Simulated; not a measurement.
# Zn13Cl, a composed functional: a self-consistent calculation at fixed positions

Program: an electronic-structure code (development build), plane waves with its own PAW datasets. The cell is a known structure type with other elements put in, then strained and with its atoms displaced. It was generated, and needn't be a real material.

## Input

Lengths are in Å, energies in eV and positions fractional. Keys for the starting density, mixing and convergence are left out.

```yaml
crystal:
  lattice:
    - [3.821093, 3.829024, 4.156022]
    - [3.889261, -3.754772, 4.023585]
    - [2.932009, -0.097315, -3.894778]
  atoms:
    - { symbol: Zn, position: [0.377871, 0.783549, 0.327632] }
    - { symbol: Zn, position: [0.235088, 0.619736, 0.682618] }
    - { symbol: Zn, position: [0.619957, 0.222351, 0.686696] }
    - { symbol: Zn, position: [0.776263, 0.37671, 0.328068] }
    - { symbol: Cl, position: [0.999742, 0.00392, 0.504037] }
    - { symbol: Zn, position: [0.343462, 0.00637, 0.794866] }
    - { symbol: Zn, position: [0.998857, 0.651201, 0.2102] }
    - { symbol: Zn, position: [0.64137, 0.996474, 0.205176] }
    - { symbol: Zn, position: [0.000311, 0.348688, 0.793894] }
    - { symbol: Zn, position: [0.221869, 0.219116, 0.360357] }
    - { symbol: Zn, position: [0.783628, 0.787229, 0.629732] }
    - { symbol: Zn, position: [0.606823, 0.613994, 0.928967] }
    - { symbol: Zn, position: [0.385385, 0.390545, 0.066985] }
    - { symbol: Zn, position: [0.998614, 0.996688, 0.993312] }
kpoints:
  mp_grid: { grid: [3, 3, 4], shift: [0.5, 0.5, 0.5] }
magnetization:
  spin_polarized: false
scf:
  occupations: { method: fermi_dirac }
  lower_state_search: "off"
hamiltonian:
  pseudopotentials: { kind: paw }
  xc:
    exchange: { pbe: { weight: 1.0, kappa: 0.605, mu: 0.2312 } }
    correlation: pbe
basis:
  ecutwfc: 420
```

## Result

- Free energy: -44241.7754 eV per cell, -3160.1268 eV per atom (its zero depends on the PAW datasets)
- Energy extrapolated to zero smearing: -44241.6924 eV per cell
- Valence electrons: 163
- k-points at the start of the run: 18
- Spin: not polarised

Electrons near each atom are the smooth valence density's integral over a sphere (radii in Å: Zn 1.40, Cl 1.28). The spheres may overlap, only waves up to 11 Å⁻¹ are summed, and the values aren't ionic charges.

| Atom | Electrons |
|---|---|
| Zn 1 | 11.30 |
| Zn 2 | 11.35 |
| Zn 3 | 11.29 |
| Zn 4 | 11.33 |
| Cl 5 | 6.50 |
| Zn 6 | 11.45 |
| Zn 7 | 11.35 |
| Zn 8 | 11.39 |
| Zn 9 | 11.37 |
| Zn 10 | 11.34 |
| Zn 11 | 11.36 |
| Zn 12 | 11.41 |
| Zn 13 | 11.44 |
| Zn 14 | 11.47 |

Long-wave Fourier components of the smooth valence density, as its integral over the cell times exp(-iG·r), in electrons:

| h k l | d, Å | Re | Im |
|---|---|---|---|
| 1 0 0 | 6.275 | 0.12 | -1.15 |
| 0 1 0 | 6.236 | 2.25 | -0.22 |
| 1 1 0 | 5.540 | -1.15 | -0.03 |
| 0 0 1 | 4.803 | 3.24 | 1.00 |
| 1 0 -1 | 4.071 | -5.06 | -0.94 |
| 1 1 -1 | 3.975 | 0.72 | -1.87 |
| 0 1 -1 | 3.928 | -5.57 | -0.53 |
| 1 -1 0 | 3.790 | -0.05 | 0.45 |
| 0 1 1 | 3.693 | -2.32 | -0.38 |
| 1 0 1 | 3.600 | -3.08 | -0.68 |
| 1 1 1 | 3.359 | 7.19 | 3.36 |
| 2 1 0 | 3.329 | -5.34 | -0.20 |
| 1 2 0 | 3.311 | -6.72 | 0.20 |
| 2 0 0 | 3.137 | -4.25 | 1.68 |

This state isn't known to be the ground state.
